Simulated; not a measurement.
# Rb2InCdCl6, a composed functional: a self-consistent calculation at fixed positions

Program: an electronic-structure code (development build), plane waves with its own PAW datasets. The cell is a known structure type with other elements put in, at an estimated volume. It was generated, and needn't be a real material.

## Input

Lengths are in Å, energies in eV and positions fractional. Keys for the starting density, mixing and convergence are left out.

```yaml
crystal:
  lattice:
    - [0.0, 5.164137, 5.164137]
    - [5.164137, 0.0, 5.164137]
    - [5.164137, 5.164137, 0.0]
  atoms:
    - { symbol: Rb, position: [0.25, 0.25, 0.25] }
    - { symbol: Rb, position: [0.75, 0.75, 0.75] }
    - { symbol: In, position: [0.0, 0.0, 0.0] }
    - { symbol: Cd, position: [0.5, 0.5, 0.5] }
    - { symbol: Cl, position: [0.76021, 0.23979, 0.23979] }
    - { symbol: Cl, position: [0.23979, 0.76021, 0.23979] }
    - { symbol: Cl, position: [0.23979, 0.76021, 0.76021] }
    - { symbol: Cl, position: [0.76021, 0.23979, 0.76021] }
    - { symbol: Cl, position: [0.23979, 0.23979, 0.76021] }
    - { symbol: Cl, position: [0.76021, 0.76021, 0.23979] }
kpoints:
  mp_grid: { grid: [3, 3, 3], shift: [0.0, 0.0, 0.0] }
magnetization:
  spin_polarized: false
scf:
  occupations: { method: fermi_dirac }
  lower_state_search: "off"
hamiltonian:
  pseudopotentials: { kind: paw }
  xc: { exchange: r2scan, correlation: pbe }
basis:
  ecutwfc: 500
```

## Result

- Free energy: -26953.0340 eV per cell, -2695.3034 eV per atom (its zero depends on the PAW datasets)
- Energy extrapolated to zero smearing: -26953.0209 eV per cell
- Valence electrons: 93
- k-points at the start of the run: 4
- Spin: not polarised

Electrons near each atom are the smooth valence density's integral over a sphere (radii in Å: Rb 1.40, In 1.40, Cd 1.40, Cl 1.28). The spheres may overlap, only waves up to 11 Å⁻¹ are summed, and the values aren't ionic charges.

| Atom | Electrons |
|---|---|
| Rb 1 | 7.44 |
| Rb 2 | 7.44 |
| In 3 | 11.54 |
| Cd 4 | 18.60 |
| Cl 5 | 6.30 |
| Cl 6 | 6.30 |
| Cl 7 | 6.30 |
| Cl 8 | 6.30 |
| Cl 9 | 6.30 |
| Cl 10 | 6.30 |

Long-wave Fourier components of the smooth valence density, as its integral over the cell times exp(-iG·r), in electrons:

| h k l | d, Å | Re | Im |
|---|---|---|---|
| 0 0 1 | 5.963 | -4.53 | 0.00 |
| 0 1 0 | 5.963 | -4.53 | 0.00 |
| 1 0 0 | 5.963 | -4.53 | 0.00 |
| 1 1 1 | 5.963 | -4.53 | 0.00 |
| 0 1 1 | 5.164 | 25.7 | 0.00 |
| 1 0 1 | 5.164 | 25.7 | 0.00 |
| 1 1 0 | 5.164 | 25.7 | 0.00 |
| 0 1 -1 | 3.652 | 25.1 | 0.00 |
| 1 0 -1 | 3.652 | 25.1 | 0.00 |
| 1 1 2 | 3.652 | 25.1 | 0.00 |
| 1 2 1 | 3.652 | 25.1 | 0.00 |
| 1 -1 0 | 3.652 | 25.1 | 0.00 |
| 2 1 1 | 3.652 | 25.1 | 0.00 |
| 0 1 2 | 3.114 | -6.52 | 0.00 |

This state isn't known to be the ground state.
